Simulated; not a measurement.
# HF6Zr, PBE: a self-consistent calculation at fixed positions

Program: an electronic-structure code (development build), plane waves with its own PAW datasets. The cell is a known structure type with other elements put in, then strained and with its atoms displaced. It was generated, and needn't be a real material.

## Input

Lengths are in Å, energies in eV and positions fractional. Keys for the starting density, mixing and convergence are left out.

```yaml
crystal:
  lattice:
    - [0.01147, 4.118307, 4.105775]
    - [4.082574, 0.037464, 4.079782]
    - [4.102847, 4.112586, 0.017191]
  atoms:
    - { symbol: H, position: [0.517365, 0.493422, 0.517548] }
    - { symbol: F, position: [0.263758, 0.26258, 0.739009] }
    - { symbol: F, position: [0.772381, 0.750633, 0.251217] }
    - { symbol: F, position: [0.76222, 0.300028, 0.202305] }
    - { symbol: F, position: [0.275363, 0.742104, 0.711979] }
    - { symbol: F, position: [0.270712, 0.739825, 0.224975] }
    - { symbol: F, position: [0.708321, 0.249599, 0.759613] }
    - { symbol: Zr, position: [0.955762, 0.001595, 0.043277] }
kpoints:
  mp_grid: { grid: [4, 4, 4], shift: [0.0, 0.0, 0.5] }
magnetization:
  spin_polarized: false
scf:
  occupations: { method: fermi_dirac }
  lower_state_search: "off"
hamiltonian:
  pseudopotentials: { kind: paw }
  xc: pbe
basis:
  ecutwfc: 420
```

## Result

- Free energy: -9049.9199 eV per cell, -1131.2400 eV per atom (its zero depends on the PAW datasets)
- Energy extrapolated to zero smearing: -9049.7976 eV per cell
- Valence electrons: 55
- k-points at the start of the run: 32
- Spin: not polarised

Electrons near each atom are the smooth valence density's integral over a sphere (radii in Å: H 0.66, F 0.96, Zr 1.40). The spheres may overlap, only waves up to 11 Å⁻¹ are summed, and the values aren't ionic charges.

| Atom | Electrons |
|---|---|
| H 1 | 0.23 |
| F 2 | 6.51 |
| F 3 | 6.78 |
| F 4 | 6.70 |
| F 5 | 6.51 |
| F 6 | 6.61 |
| F 7 | 6.59 |
| Zr 8 | 10.53 |

Long-wave Fourier components of the smooth valence density, as its integral over the cell times exp(-iG·r), in electrons:

| h k l | d, Å | Re | Im |
|---|---|---|---|
| 1 1 1 | 4.747 | 5.97 | -0.16 |
| 1 0 0 | 4.730 | 4.74 | 2.19 |
| 0 0 1 | 4.721 | 8.73 | -2.04 |
| 0 1 0 | 4.690 | 4.50 | 0.18 |
| 1 0 1 | 4.096 | 20.1 | -0.65 |
| 0 1 1 | 4.087 | 20.1 | -2.95 |
| 1 1 0 | 4.084 | 19.5 | 2.05 |
| 2 1 1 | 2.908 | -4.25 | 0.71 |
| 1 1 2 | 2.905 | -4.40 | -7.83 |
| 1 0 -1 | 2.892 | -5.15 | 8.79 |
| 1 2 1 | 2.886 | -4.37 | 4.73 |
| 1 -1 0 | 2.882 | -4.62 | 0.30 |
| 0 1 -1 | 2.877 | -5.99 | -1.59 |
| 2 1 2 | 2.481 | 6.34 | 0.18 |

This state isn't known to be the ground state.
